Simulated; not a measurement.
# TmCo, a composed functional: a self-consistent calculation at fixed positions

Program: an electronic-structure code (development build), plane waves with its own PAW datasets. The cell is a known structure type with other elements put in, then strained and with its atoms displaced. It was generated, and needn't be a real material.

## Input

Lengths are in Å, energies in eV and positions fractional. Keys for the starting density, mixing and convergence are left out.

```yaml
crystal:
  lattice:
    - [3.243285, -0.145913, -0.110809]
    - [-0.145913, 3.260794, 0.029526]
    - [-0.110809, 0.029526, 3.255297]
  atoms:
    - { symbol: Tm, position: [0.529753, 0.505355, 0.494263] }
    - { symbol: Co, position: [0.007073, 0.96768, 0.989763] }
kpoints:
  mp_grid: { grid: [6, 6, 6], shift: [0.5, 0.0, 0.5] }
magnetization:
  spin_polarized: false
scf:
  occupations: { method: fermi_dirac, width: 0.0593 }
  lower_state_search: "off"
hamiltonian:
  pseudopotentials: { kind: paw }
  xc:
    exchange: { pbe: { weight: 1.0, kappa: 0.727, mu: 0.1465 } }
    correlation: lda
basis:
  ecutwfc: 420
```

## Result

- Free energy: -18018.6407 eV per cell, -9009.3203 eV per atom (its zero depends on the PAW datasets)
- Energy extrapolated to zero smearing: -18018.5505 eV per cell
- Valence electrons: 40
- k-points at the start of the run: 108
- Spin: not polarised

Electrons near each atom are the smooth valence density's integral over a sphere (radii in Å: Tm 1.40, Co 1.39). The spheres may overlap, only waves up to 11 Å⁻¹ are summed, and the values aren't ionic charges.

| Atom | Electrons |
|---|---|
| Tm 1 | 21.19 |
| Co 2 | 16.68 |

Long-wave Fourier components of the smooth valence density, as its integral over the cell times exp(-iG·r), in electrons:

| h k l | d, Å | Re | Im |
|---|---|---|---|
| 0 1 0 | 3.251 | -3.59 | 3.23 |
| 0 0 1 | 3.249 | -3.35 | 0.25 |
| 1 0 0 | 3.228 | -3.04 | 2.49 |
| 1 -1 0 | 2.399 | 24.1 | -4.79 |
| 1 0 -1 | 2.371 | 24.0 | -4.16 |
| 0 1 1 | 2.314 | 23.6 | 2.89 |
| 0 1 -1 | 2.283 | 23.6 | 0.57 |
| 1 0 1 | 2.217 | 23.0 | -1.70 |
| 1 1 0 | 2.195 | 22.5 | -1.11 |
| 1 -1 -1 | 1.988 | -2.30 | -0.74 |
| 1 -1 1 | 1.877 | -1.94 | -0.37 |
| 1 1 -1 | 1.851 | -1.51 | 3.56 |
| 1 1 1 | 1.789 | -1.74 | 3.80 |
| 0 2 0 | 1.625 | 16.3 | 2.49 |

This state isn't known to be the ground state.
